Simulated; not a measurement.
# Pr4Au2AsP3O2, r2SCAN +U: a self-consistent calculation at fixed positions

Program: an electronic-structure code (development build), plane waves with its own PAW datasets. The cell is a crystal's, with a point defect. It was generated, and needn't be a real material.

## Input

Lengths are in Å, energies in eV and positions fractional. Keys for the starting density, mixing and convergence are left out.

```yaml
crystal:
  lattice:
    - [0.052855, 4.136723, -0.000648]
    - [7.361416, -1.974372, -0.011467]
    - [-0.963195, 2.056772, -7.366626]
  atoms:
    - { symbol: Pr, position: [0.120686, 0.952417, 0.688834], spin: 2.0 }
    - { symbol: Pr, position: [0.871328, 0.047917, 0.305203], spin: 2.0 }
    - { symbol: Pr, position: [0.167327, 0.61253, 0.265908], spin: 2.0 }
    - { symbol: Pr, position: [0.818948, 0.383134, 0.734784], spin: -2.0 }
    - { symbol: Au, position: [0.402964, 0.691155, 0.876584] }
    - { symbol: Au, position: [0.583305, 0.306167, 0.121444] }
    - { symbol: As, position: [0.155532, 0.266978, 0.976398] }
    - { symbol: P, position: [0.832937, 0.738146, 0.029767] }
    - { symbol: P, position: [0.558293, 0.645126, 0.544629] }
    - { symbol: P, position: [0.436983, 0.349073, 0.450135] }
    - { symbol: O, position: [0.286102, 0.9316, 0.367299] }
    - { symbol: O, position: [0.724057, 0.073938, 0.627157] }
kpoints:
  mp_grid: { grid: [5, 3, 3], shift: [0.5, 0.5, 0.5] }
magnetization:
  spin_polarized: true
scf:
  occupations: { method: fermi_dirac, width: 0.0624 }
hamiltonian:
  pseudopotentials: { kind: paw }
  xc: r2scan
  hubbard:
    sites: [{ species: Pr, l: f, u_eff: 3.19 }]
    projectors: all-electron-ortho-atomic
basis:
  ecutwfc: 500
```

## Result

- Free energy: -62415.9799 eV per cell, -5201.3317 eV per atom (its zero depends on the PAW datasets)
- Energy extrapolated to zero smearing: -62415.9783 eV per cell
- Valence electrons: 132
- k-points at the start of the run: 23
- Spin: collinear
- Total spin moment of the cell: about 4.0 μB

Electrons near each atom are the smooth valence density's integral over a sphere (radii in Å: Pr 1.40, Au 1.40, As 1.40, P 1.39, O 0.95). The spheres may overlap, only waves up to 11 Å⁻¹ are summed, and the values aren't ionic charges. The spin moments are the program's own, from other spheres that don't overlap.

| Atom | Electrons | Spin moment, μB |
|---|---|---|
| Pr 1 | 10.45 | 1.89 |
| Pr 2 | 10.48 | 1.90 |
| Pr 3 | 10.47 | 1.92 |
| Pr 4 | 10.49 | -1.91 |
| Au 5 | 18.21 | -0.01 |
| Au 6 | 18.33 | 0.00 |
| As 7 | 14.71 | 0.00 |
| P 8 | 4.91 | -0.02 |
| P 9 | 4.83 | -0.01 |
| P 10 | 4.84 | 0.00 |
| O 11 | 5.75 | -0.03 |
| O 12 | 5.76 | -0.01 |

Long-wave Fourier components of the smooth valence density, as its integral over the cell times exp(-iG·r), in electrons:

| h k l | d, Å | Re | Im |
|---|---|---|---|
| 0 0 1 | 7.368 | 17.0 | 0.99 |
| 0 1 0 | 7.322 | -4.31 | -10.2 |
| 0 1 -1 | 5.573 | -8.48 | -8.84 |
| 0 1 1 | 4.882 | -26.2 | -9.65 |
| 1 0 0 | 3.902 | -5.21 | -7.72 |
| 1 -1 1 | 3.853 | -3.81 | 6.38 |
| 1 0 1 | 3.832 | -6.34 | -6.88 |
| 1 -1 0 | 3.785 | -2.88 | 5.58 |
| 0 0 2 | 3.684 | -6.69 | 2.17 |
| 0 2 0 | 3.661 | -15.7 | 1.43 |
| 0 1 -2 | 3.480 | 17.5 | -7.55 |
| 0 2 -1 | 3.465 | -32.2 | 3.70 |
| 1 1 0 | 3.180 | 25.5 | -2.67 |
| 1 0 -1 | 3.161 | -7.88 | -8.42 |

This state isn't known to be the ground state. An open f shell has many self-consistent states, and a run often ends in a higher one.
